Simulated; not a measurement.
# Ba2Au3, r2SCAN: a self-consistent calculation at fixed positions

Program: an electronic-structure code (development build), plane waves with its own PAW datasets. The cell is a crystal's, with a point defect. It was generated, and needn't be a real material.

## Input

Lengths are in Å, energies in eV and positions fractional. Keys for the starting density, mixing and convergence are left out.

```yaml
crystal:
  lattice:
    - [4.812073, 0.007161, -0.026562]
    - [-2.399835, 4.136166, 0.012242]
    - [-0.045548, -0.002057, 8.178069]
  atoms:
    - { symbol: Ba, position: [0.999232, 0.001877, 0.004525] }
    - { symbol: Ba, position: [0.999589, 0.995583, 0.502547] }
    - { symbol: Au, position: [0.329425, 0.662316, 0.749589] }
    - { symbol: Au, position: [0.675121, 0.33141, 0.25288] }
    - { symbol: Au, position: [0.669348, 0.335252, 0.748184] }
kpoints:
  mp_grid: { grid: [4, 4, 3], shift: [0.0, 0.5, 0.0] }
magnetization:
  spin_polarized: false
scf:
  occupations: { method: fermi_dirac, width: 0.0129 }
  lower_state_search: "off"
hamiltonian:
  pseudopotentials: { kind: paw }
  xc: r2scan
basis:
  ecutwfc: 500
```

## Result

- Free energy: -51423.2010 eV per cell, -10284.6402 eV per atom (its zero depends on the PAW datasets)
- Energy extrapolated to zero smearing: -51423.2010 eV per cell
- Valence electrons: 77
- k-points at the start of the run: 24
- Spin: not polarised

Electrons near each atom are the smooth valence density's integral over a sphere (radii in Å: Ba 1.40, Au 1.40). The spheres may overlap, only waves up to 11 Å⁻¹ are summed, and the values aren't ionic charges.

| Atom | Electrons |
|---|---|
| Ba 1 | 7.34 |
| Ba 2 | 7.34 |
| Au 3 | 17.91 |
| Au 4 | 17.82 |
| Au 5 | 17.91 |

Long-wave Fourier components of the smooth valence density, as its integral over the cell times exp(-iG·r), in electrons:

| h k l | d, Å | Re | Im |
|---|---|---|---|
| 0 0 1 | 8.178 | -0.58 | 17.7 |
| 1 0 0 | 4.166 | -10.1 | 13.1 |
| 1 -1 0 | 4.155 | -12.1 | -12.2 |
| 0 1 0 | 4.140 | -11.6 | -12.8 |
| 0 0 2 | 4.089 | -33.3 | -0.35 |
| 1 0 -1 | 3.727 | -12.2 | 6.74 |
| 1 -1 -1 | 3.718 | 11.8 | 6.66 |
| 1 0 1 | 3.697 | 12.5 | -7.34 |
| 0 1 -1 | 3.694 | 12.1 | 7.61 |
| 0 1 1 | 3.693 | -11.7 | -7.34 |
| 1 -1 1 | 3.690 | -11.2 | -5.62 |
| 1 0 -2 | 2.933 | 23.0 | -9.84 |
| 1 -1 -2 | 2.928 | 24.2 | 9.81 |
| 0 1 -2 | 2.910 | 23.7 | 10.4 |

This state isn't known to be the ground state.
